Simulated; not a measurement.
# Li7Cl8, r2SCAN: a self-consistent calculation at fixed positions

Program: an electronic-structure code (development build), plane waves with its own PAW datasets. The cell is a crystal's, with a point defect. It was generated, and needn't be a real material.

## Input

Lengths are in Å, energies in eV and positions fractional. Keys for the starting density, mixing and convergence are left out.

```yaml
crystal:
  lattice:
    - [0.0, 5.18145932, 5.18145932]
    - [5.18145932, 0.0, 5.18145932]
    - [5.18145932, 5.18145932, 0.0]
  atoms:
    - { symbol: Li, position: [0.0, 0.0, 0.5] }
    - { symbol: Li, position: [0.0, 0.5, 0.0] }
    - { symbol: Li, position: [0.0, 0.5, 0.5] }
    - { symbol: Li, position: [0.5, 0.0, 0.0] }
    - { symbol: Li, position: [0.5, 0.0, 0.5] }
    - { symbol: Li, position: [0.5, 0.5, 0.0] }
    - { symbol: Li, position: [0.5, 0.5, 0.5] }
    - { symbol: Cl, position: [0.25, 0.25, 0.25] }
    - { symbol: Cl, position: [0.255827409, 0.255827409, 0.744172591], spin: 0.1667 }
    - { symbol: Cl, position: [0.255827409, 0.744172591, 0.255827409], spin: 0.1667 }
    - { symbol: Cl, position: [0.255827409, 0.744172591, 0.744172591], spin: 0.1667 }
    - { symbol: Cl, position: [0.744172591, 0.255827409, 0.255827409], spin: 0.1667 }
    - { symbol: Cl, position: [0.744172591, 0.255827409, 0.744172591], spin: 0.1667 }
    - { symbol: Cl, position: [0.744172591, 0.744172591, 0.255827409], spin: 0.1667 }
    - { symbol: Cl, position: [0.75, 0.75, 0.75] }
kpoints:
  mp_grid: { grid: [3, 3, 3], shift: [0.0, 0.0, 0.0] }
magnetization:
  spin_polarized: true
scf:
  occupations: { method: gaussian, width: 0.0424 }
hamiltonian:
  pseudopotentials: { kind: paw }
  xc: r2scan
basis:
  ecutwfc: 500
```

## Result

- Free energy: -10131.9007 eV per cell, -675.4600 eV per atom (its zero depends on the PAW datasets)
- Energy extrapolated to zero smearing: -10131.8938 eV per cell
- Valence electrons: 77
- k-points at the start of the run: 4
- Spin: collinear
- Total spin moment of the cell: about 1.0 μB

Electrons near each atom are the smooth valence density's integral over a sphere (radii in Å: Li 1.40, Cl 1.28). The spheres may overlap, only waves up to 11 Å⁻¹ are summed, and the values aren't ionic charges. The spin moments are the program's own, from other spheres that don't overlap.

| Atom | Electrons | Spin moment, μB |
|---|---|---|
| Li 1 | 2.57 | 0.00 |
| Li 2 | 2.57 | 0.00 |
| Li 3 | 2.57 | 0.00 |
| Li 4 | 2.57 | 0.00 |
| Li 5 | 2.57 | 0.00 |
| Li 6 | 2.57 | 0.00 |
| Li 7 | 2.72 | 0.00 |
| Cl 8 | 6.26 | 0.04 |
| Cl 9 | 6.21 | 0.13 |
| Cl 10 | 6.21 | 0.13 |
| Cl 11 | 6.21 | 0.13 |
| Cl 12 | 6.21 | 0.13 |
| Cl 13 | 6.21 | 0.13 |
| Cl 14 | 6.21 | 0.13 |
| Cl 15 | 6.26 | 0.04 |

Long-wave Fourier components of the smooth valence density, as its integral over the cell times exp(-iG·r), in electrons:

| h k l | d, Å | Re | Im |
|---|---|---|---|
| 0 0 1 | 5.983 | -3.74 | 0.00 |
| 0 1 0 | 5.983 | -3.74 | 0.00 |
| 1 0 0 | 5.983 | -3.74 | 0.00 |
| 1 1 1 | 5.983 | -3.74 | 0.00 |
| 0 1 1 | 5.181 | -2.22 | 0.00 |
| 1 0 1 | 5.181 | -2.22 | 0.00 |
| 1 1 0 | 5.181 | -2.22 | 0.00 |
| 0 1 -1 | 3.664 | -1.86 | 0.00 |
| 1 0 -1 | 3.664 | -1.86 | 0.00 |
| 1 1 2 | 3.664 | -1.86 | 0.00 |
| 1 -1 0 | 3.664 | -1.86 | 0.00 |
| 1 2 1 | 3.664 | -1.86 | 0.00 |
| 2 1 1 | 3.664 | -1.86 | 0.00 |
| 1 1 -1 | 3.124 | -1.55 | 0.00 |

This state isn't known to be the ground state.
